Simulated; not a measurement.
# GeS4Ag2Ba, r2SCAN: a self-consistent calculation at fixed positions

Program: an electronic-structure code (development build), plane waves with its own PAW datasets. The cell is a crystal's, with a point defect. It was generated, and needn't be a real material. It carries a charge of +2 e.

## Input

Lengths are in Å, energies in eV and positions fractional. Keys for the starting density, mixing and convergence are left out.

```yaml
crystal:
  lattice:
    - [-3.11516, 3.174885, 3.70408]
    - [3.364939, -3.279953, 4.0063]
    - [3.345717, 3.51051, -3.793566]
  atoms:
    - { symbol: Ge, position: [0.504382, 0.507039, 0.003478] }
    - { symbol: S, position: [0.744057, 0.243483, 0.492608] }
    - { symbol: Ag, position: [0.252025, 0.747422, 0.499697] }
    - { symbol: S, position: [0.534032, 0.533525, 0.376514] }
    - { symbol: S, position: [0.466509, 0.840255, 0.998645] }
    - { symbol: S, position: [0.151568, 0.15344, 0.61869] }
    - { symbol: Ag, position: [0.851305, 0.463764, 0.002049] }
    - { symbol: Ba, position: [0.00143, 0.010985, 0.012696] }
kpoints:
  mp_grid: { grid: [4, 4, 4], shift: [0.0, 0.0, 0.0] }
magnetization:
  spin_polarized: false
scf:
  occupations: { method: fermi_dirac, width: 0.0181 }
  lower_state_search: "off"
hamiltonian:
  pseudopotentials: { kind: paw }
  xc: r2scan
total_charge: 2
basis:
  ecutwfc: 500
```

## Result

- Free energy: -29118.8805 eV per cell, -3639.8601 eV per atom (its zero depends on the PAW datasets)
- Energy extrapolated to zero smearing: -29118.8795 eV per cell
- Valence electrons: 84
- k-points at the start of the run: 36
- Spin: not polarised

Electrons near each atom are the smooth valence density's integral over a sphere (radii in Å: Ge 1.40, S 1.32, Ag 1.40, Ba 1.40). The spheres may overlap, only waves up to 11 Å⁻¹ are summed, and the values aren't ionic charges.

| Atom | Electrons |
|---|---|
| Ge 1 | 13.77 |
| S 2 | 4.93 |
| Ag 3 | 17.98 |
| S 4 | 5.30 |
| S 5 | 5.33 |
| S 6 | 5.23 |
| Ag 7 | 18.31 |
| Ba 8 | 7.29 |

Long-wave Fourier components of the smooth valence density, as the integral over the cell of the density times exp(-iG·r), in electrons:

| h k l | d, Å | Re | Im |
|---|---|---|---|
| 0 1 0 | 5.220 | -20.8 | 9.33 |
| 0 1 -1 | 5.118 | -20.3 | -14.3 |
| 1 0 0 | 4.967 | -2.37 | -2.12 |
| 0 0 1 | 4.898 | 11.7 | -1.27 |
| 1 0 -1 | 4.892 | -2.15 | 21.6 |
| 1 -1 0 | 4.566 | -8.77 | -6.19 |
| 1 1 -1 | 3.848 | -11.8 | -10.9 |
| 1 -1 -1 | 3.344 | 14.1 | -6.37 |
| 1 -1 1 | 3.336 | 13.8 | -7.02 |
| 1 1 0 | 3.064 | 24.0 | -18.6 |
| 0 2 -1 | 3.042 | 36.7 | 12.7 |
| 1 1 -2 | 2.989 | 23.5 | -17.5 |
| 0 1 1 | 2.904 | -14.5 | -6.47 |
| 1 0 1 | 2.855 | 1.26 | 22.9 |

This state isn't known to be the ground state.
